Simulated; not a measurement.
# RhMn3N, HSE06: a self-consistent calculation at fixed positions

Program: an electronic-structure code (development build), plane waves with its own PAW datasets. The cell is a known structure type with other elements put in, then strained and with its atoms displaced. It was generated, and needn't be a real material.

## Input

Lengths are in Å, energies in eV and positions fractional. Keys for the starting density, mixing and convergence are left out.

```yaml
crystal:
  lattice:
    - [3.976403, 0.08407, 0.00417]
    - [0.08407, 4.078146, 0.01019]
    - [0.00417, 0.01019, 3.832787]
  atoms:
    - { symbol: Rh, position: [0.008734, 0.011595, 0.999698], spin: 1.0 }
    - { symbol: Mn, position: [0.986134, 0.513449, 0.491493], spin: 4.5 }
    - { symbol: Mn, position: [0.508588, 0.99858, 0.516424], spin: 4.5 }
    - { symbol: Mn, position: [0.503421, 0.497261, 0.974986], spin: 4.5 }
    - { symbol: "N", position: [0.475617, 0.502516, 0.472879], spin: 0.0 }
kpoints:
  mp_grid: { grid: [3, 3, 3], shift: [0, 0, 0] }
magnetization:
  spin_polarized: true
scf:
  occupations: { method: fermi_dirac }
hamiltonian:
  pseudopotentials: { kind: paw }
  xc: hse06
basis:
  ecutwfc: 420
```

## Result

The hybrid ran on the mesh above. Its free energy and density were then corrected to a 5×5×5 mesh, by adding the change that a PBE run showed between the two meshes.

- Free energy: -18484.5638 eV per cell, -3696.9128 eV per atom (its zero depends on the PAW datasets)
- Valence electrons: 67
- k-points at the start of the run: 14
- Spin: collinear
- Total spin moment of the cell: about 4.9 μB

Electrons near each atom are the smooth valence density's integral over a sphere (radii in Å: Rh 1.40, Mn 1.40, N 1.02). The spheres may overlap, only waves up to 11 Å⁻¹ are summed, and the values aren't ionic charges. The spin moments are the program's own, from other spheres that don't overlap.

| Atom | Electrons | Spin moment, μB |
|---|---|---|
| Rh 1 | 16.33 | 0.64 |
| Mn 2 | 14.69 | 3.52 |
| Mn 3 | 14.56 | 3.67 |
| Mn 4 | 14.91 | -3.27 |
| N 5 | 5.20 | -0.06 |

Long-wave Fourier components of the smooth valence density, as its integral over the cell times exp(-iG·r), in electrons:

| h k l | d, Å | Re | Im |
|---|---|---|---|
| 0 1 0 | 4.075 | -2.90 | 0.02 |
| 1 0 0 | 3.974 | -2.90 | 0.62 |
| 0 0 1 | 3.833 | -2.86 | 1.79 |
| 1 1 0 | 2.906 | 3.51 | -0.46 |
| 0 1 1 | 2.799 | 3.58 | -1.30 |
| 1 -1 0 | 2.788 | 3.47 | -0.71 |
| 0 1 -1 | 2.785 | 3.40 | -2.45 |
| 1 0 1 | 2.761 | 3.25 | -3.73 |
| 1 0 -1 | 2.756 | 3.48 | 1.29 |
| 1 1 1 | 2.321 | 31.2 | -1.31 |
| 1 1 -1 | 2.310 | 31.0 | -2.28 |
| 1 -1 -1 | 2.257 | 30.3 | -0.17 |
| 1 -1 1 | 2.252 | 30.2 | 0.79 |
| 0 2 0 | 2.038 | 31.8 | -1.95 |

This state isn't known to be the ground state.
